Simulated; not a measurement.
# Ga7P8, LDA: a self-consistent calculation at fixed positions

Program: an electronic-structure code (development build), plane waves with its own PAW datasets. The cell is a crystal's, with a point defect. It was generated, and needn't be a real material.

## Input

Lengths are in Å, energies in eV and positions fractional. Keys for the starting density, mixing and convergence are left out.

```yaml
crystal:
  lattice:
    - [0.0, 5.39980221, 5.39980221]
    - [5.39980221, 0.0, 5.39980221]
    - [5.39980221, 5.39980221, 0.0]
  atoms:
    - { symbol: Ga, position: [0.0, 0.0, 0.5] }
    - { symbol: Ga, position: [0.0, 0.5, 0.0] }
    - { symbol: Ga, position: [0.0, 0.5, 0.5] }
    - { symbol: Ga, position: [0.5, 0.0, 0.0] }
    - { symbol: Ga, position: [0.5, 0.0, 0.5] }
    - { symbol: Ga, position: [0.5, 0.5, 0.0] }
    - { symbol: Ga, position: [0.5, 0.5, 0.5] }
    - { symbol: P, position: [0.125041385, 0.125041385, 0.125041385], spin: 0.25 }
    - { symbol: P, position: [0.125041385, 0.125041385, 0.624875844], spin: 0.25 }
    - { symbol: P, position: [0.125041385, 0.624875844, 0.125041385], spin: 0.25 }
    - { symbol: P, position: [0.125, 0.625, 0.625] }
    - { symbol: P, position: [0.624875844, 0.125041385, 0.125041385], spin: 0.25 }
    - { symbol: P, position: [0.625, 0.125, 0.625] }
    - { symbol: P, position: [0.625, 0.625, 0.125] }
    - { symbol: P, position: [0.625, 0.625, 0.625] }
kpoints:
  mp_grid: { grid: [3, 3, 3], shift: [0.0, 0.0, 0.0] }
magnetization:
  spin_polarized: true
scf:
  occupations: { method: fermi_dirac }
hamiltonian:
  pseudopotentials: { kind: paw }
  xc: lda
basis:
  ecutwfc: 420
total_charge: -2
```

## Result

- Free energy: -31745.6004 eV per cell, -2116.3734 eV per atom (its zero depends on the PAW datasets)
- Energy extrapolated to zero smearing: -31745.5189 eV per cell
- Valence electrons: 133
- k-points at the start of the run: 4
- Spin: collinear, with every site's spin moment under 0.01 μB

Electrons near each atom are the smooth valence density's integral over a sphere (radii in Å: Ga 1.40, P 1.39). The spheres may overlap, only waves up to 11 Å⁻¹ are summed, and the values aren't ionic charges.

| Atom | Electrons |
|---|---|
| Ga 1 | 12.47 |
| Ga 2 | 12.47 |
| Ga 3 | 12.47 |
| Ga 4 | 12.47 |
| Ga 5 | 12.47 |
| Ga 6 | 12.47 |
| Ga 7 | 12.46 |
| P 8 | 4.58 |
| P 9 | 4.58 |
| P 10 | 4.58 |
| P 11 | 4.76 |
| P 12 | 4.58 |
| P 13 | 4.76 |
| P 14 | 4.76 |
| P 15 | 4.76 |

Long-wave Fourier components of the smooth valence density, as its integral over the cell times exp(-iG·r), in electrons:

| h k l | d, Å | Re | Im |
|---|---|---|---|
| 0 0 1 | 6.235 | -11.5 | -0.16 |
| 0 1 0 | 6.235 | -11.5 | -0.16 |
| 1 0 0 | 6.235 | -11.5 | -0.16 |
| 1 1 1 | 6.235 | -11.5 | 0.16 |
| 0 1 1 | 5.400 | -11.3 | 0.00 |
| 1 0 1 | 5.400 | -11.3 | 0.00 |
| 1 1 0 | 5.400 | -11.3 | 0.00 |
| 0 1 -1 | 3.818 | -10.0 | 0.00 |
| 1 0 -1 | 3.818 | -10.0 | 0.00 |
| 1 1 2 | 3.818 | -10.0 | 0.00 |
| 1 2 1 | 3.818 | -10.0 | 0.00 |
| 1 -1 0 | 3.818 | -10.0 | 0.00 |
| 2 1 1 | 3.818 | -10.0 | 0.00 |
| 0 1 2 | 3.256 | -9.42 | 0.09 |

This state isn't known to be the ground state.
